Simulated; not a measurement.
# Ru2Ce2Si2, PBE +U: a self-consistent calculation at fixed positions

Program: an electronic-structure code (development build), plane waves with its own PAW datasets. The cell matches entry 1536468 of the Crystallography Open Database, at 1.021 times its volume per atom.

## Input

Lengths are in Å, energies in eV and positions fractional. Keys for the starting density, mixing and convergence are left out.

```yaml
crystal:
  lattice:
    - [4.22623877, 0.0, 0.0]
    - [0.0, 4.22623877, 0.0]
    - [0.0, 0.0, 6.94202766]
  atoms:
    - { symbol: Ru, position: [0.75, 0.25, 0.0], spin: 2.0 }
    - { symbol: Ru, position: [0.25, 0.75, 0.0], spin: 2.0 }
    - { symbol: Ce, position: [0.25, 0.25, 0.676], spin: 1.0 }
    - { symbol: Ce, position: [0.75, 0.75, 0.324], spin: 1.0 }
    - { symbol: Si, position: [0.25, 0.25, 0.173], spin: 0.0 }
    - { symbol: Si, position: [0.75, 0.75, 0.827], spin: 0.0 }
kpoints:
  mp_grid: { grid: [4, 4, 3], shift: [0.5, 0.5, 0.0] }
magnetization:
  spin_polarized: true
scf:
  occupations: { method: fermi_dirac, width: 0.0541 }
hamiltonian:
  pseudopotentials: { kind: paw }
  xc: pbe
  hubbard:
    projectors: all-electron-ortho-atomic
    sites: [{ species: Ce, l: f, u_eff: 4.64 }]
basis:
  ecutwfc: 420
```

## Result

- Free energy: -26183.2899 eV per cell, -4363.8816 eV per atom (its zero depends on the PAW datasets)
- Energy extrapolated to zero smearing: -26183.2787 eV per cell
- Valence electrons: 64
- k-points at the start of the run: 6
- Spin: collinear
- Total spin moment of the cell: about 2.1 μB

Electrons near each atom are the smooth valence density's integral over a sphere (radii in Å: Ru 1.40, Ce 1.40, Si 1.40). The spheres may overlap, only waves up to 11 Å⁻¹ are summed, and the values aren't ionic charges. The spin moments are the program's own, from other spheres that don't overlap.

| Atom | Electrons | Spin moment, μB |
|---|---|---|
| Ru 1 | 15.44 | -0.03 |
| Ru 2 | 15.44 | -0.03 |
| Ce 3 | 9.37 | 1.01 |
| Ce 4 | 9.37 | 1.01 |
| Si 5 | 3.77 | 0.00 |
| Si 6 | 3.77 | 0.00 |

Long-wave Fourier components of the smooth valence density, as its integral over the cell times exp(-iG·r), in electrons:

| h k l | d, Å | Re | Im |
|---|---|---|---|
| 0 0 1 | 6.942 | 23.2 | 0.00 |
| 0 1 1 | 3.610 | 7.74 | 0.00 |
| 0 1 -1 | 3.610 | -7.74 | 0.00 |
| 1 0 1 | 3.610 | 7.74 | 0.00 |
| 1 0 -1 | 3.610 | -7.74 | 0.00 |
| 0 0 2 | 3.471 | 13.0 | 0.00 |
| 1 1 0 | 2.988 | 8.05 | 0.00 |
| 1 -1 0 | 2.988 | -8.05 | 0.00 |
| 1 1 1 | 2.745 | 20.5 | 0.00 |
| 1 1 -1 | 2.745 | 20.5 | 0.00 |
| 1 -1 1 | 2.745 | -20.5 | 0.00 |
| 1 -1 -1 | 2.745 | -20.5 | 0.00 |
| 0 1 2 | 2.682 | -7.08 | 0.00 |
| 0 1 -2 | 2.682 | 7.08 | 0.00 |

This state isn't known to be the ground state. An open f shell has many self-consistent states, and a run often ends in a higher one.
